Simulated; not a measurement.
# Te3Zr, r2SCAN: a self-consistent calculation at fixed positions

Program: an electronic-structure code (development build), plane waves with its own PAW datasets. The cell is a known structure type with other elements put in, at an estimated volume. It was generated, and needn't be a real material.

## Input

Lengths are in Å, energies in eV and positions fractional. Keys for the starting density, mixing and convergence are left out.

```yaml
crystal:
  lattice:
    - [4.805217, 0.0, 0.0]
    - [0.0, 4.805217, 0.0]
    - [0.0, 0.0, 4.687565]
  atoms:
    - { symbol: Te, position: [0.0, 0.5, 0.5] }
    - { symbol: Te, position: [0.5, 0.0, 0.5] }
    - { symbol: Te, position: [0.5, 0.5, 0.0] }
    - { symbol: Zr, position: [0.0, 0.0, 0.0] }
kpoints:
  mp_grid: { grid: [4, 4, 4], shift: [0.5, 0.5, 0.5] }
magnetization:
  spin_polarized: false
scf:
  occupations: { method: gaussian, width: 0.1489 }
  lower_state_search: "off"
hamiltonian:
  pseudopotentials: { kind: paw }
  xc: r2scan
basis:
  ecutwfc: 500
```

## Result

- Free energy: -25178.6595 eV per cell, -6294.6649 eV per atom (its zero depends on the PAW datasets)
- Energy extrapolated to zero smearing: -25178.6227 eV per cell
- Valence electrons: 60
- k-points at the start of the run: 6
- Spin: not polarised

Electrons near each atom are the smooth valence density's integral over a sphere (radii in Å: Te 1.40, Zr 1.40). The spheres may overlap, only waves up to 11 Å⁻¹ are summed, and the values aren't ionic charges.

| Atom | Electrons |
|---|---|
| Te 1 | 14.06 |
| Te 2 | 14.06 |
| Te 3 | 14.04 |
| Zr 4 | 9.71 |

Long-wave Fourier components of the smooth valence density, as the integral over the cell of the density times exp(-iG·r), in electrons:

| h k l | d, Å | Re | Im |
|---|---|---|---|
| 0 1 0 | 4.805 | -4.04 | 0.00 |
| 1 0 0 | 4.805 | -4.04 | 0.00 |
| 0 0 1 | 4.688 | -4.05 | 0.00 |
| 1 1 0 | 3.398 | -3.79 | 0.00 |
| 1 -1 0 | 3.398 | -3.79 | 0.00 |
| 0 1 1 | 3.355 | -3.76 | 0.00 |
| 0 1 -1 | 3.355 | -3.76 | 0.00 |
| 1 0 1 | 3.355 | -3.76 | 0.00 |
| 1 0 -1 | 3.355 | -3.76 | 0.00 |
| 1 1 1 | 2.751 | 31.2 | 0.00 |
| 1 1 -1 | 2.751 | 31.2 | 0.00 |
| 1 -1 1 | 2.751 | 31.2 | 0.00 |
| 1 -1 -1 | 2.751 | 31.2 | 0.00 |
| 0 2 0 | 2.403 | 26.8 | 0.00 |

This state isn't known to be the ground state.
